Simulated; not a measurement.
# AuZr2, a composed functional: a self-consistent calculation at fixed positions

Program: an electronic-structure code (development build), plane waves with its own PAW datasets. The cell is a known structure type with other elements put in, then strained and with its atoms displaced. It was generated, and needn't be a real material.

## Input

Lengths are in Å, energies in eV and positions fractional. Keys for the starting density, mixing and convergence are left out.

```yaml
crystal:
  lattice:
    - [-0.004891, 3.279254, 0.003217]
    - [3.279847, -0.004891, 0.003281]
    - [1.631781, 1.631595, -5.695728]
  atoms:
    - { symbol: Au, position: [0.012574, 0.966808, 0.004183] }
    - { symbol: Zr, position: [0.355634, 0.336911, 0.316621] }
    - { symbol: Zr, position: [0.669499, 0.63781, 0.692171] }
kpoints:
  mp_grid: { grid: [6, 6, 3], shift: [0.5, 0.5, 0.0] }
magnetization:
  spin_polarized: false
scf:
  occupations: { method: fermi_dirac }
  lower_state_search: "off"
hamiltonian:
  pseudopotentials: { kind: paw }
  xc: { exchange: { rpw86: 0.29, slater: 0.71 }, correlation: lda }
basis:
  ecutwfc: 420
```

## Result

- Free energy: -21263.8895 eV per cell, -7087.9632 eV per atom (its zero depends on the PAW datasets)
- Energy extrapolated to zero smearing: -21263.8582 eV per cell
- Valence electrons: 43
- k-points at the start of the run: 54
- Spin: not polarised

Electrons near each atom are the smooth valence density's integral over a sphere (radii in Å: Au 1.40, Zr 1.40). The spheres may overlap, only waves up to 11 Å⁻¹ are summed, and the values aren't ionic charges.

| Atom | Electrons |
|---|---|
| Au 1 | 18.05 |
| Zr 2 | 10.06 |
| Zr 3 | 10.06 |

Long-wave Fourier components of the smooth valence density, as its integral over the cell times exp(-iG·r), in electrons:

| h k l | d, Å | Re | Im |
|---|---|---|---|
| 0 0 1 | 5.699 | 9.05 | -0.23 |
| 0 1 0 | 3.154 | 4.68 | 1.97 |
| 1 0 0 | 3.153 | 5.33 | -0.42 |
| 0 1 1 | 3.150 | 5.47 | 1.89 |
| 1 0 1 | 3.150 | 5.21 | -0.54 |
| 0 0 2 | 2.849 | 3.37 | -0.16 |
| 0 1 -1 | 2.485 | 18.2 | 3.19 |
| 1 0 -1 | 2.485 | 18.6 | -0.97 |
| 0 1 2 | 2.480 | 18.5 | 1.71 |
| 1 0 2 | 2.480 | 18.3 | -2.45 |
| 1 -1 0 | 2.322 | 16.6 | -3.80 |
| 1 1 1 | 2.316 | 16.9 | 0.68 |
| 1 -1 1 | 2.151 | 5.08 | -1.98 |
| 1 -1 -1 | 2.151 | 4.64 | -1.64 |

This state isn't known to be the ground state.
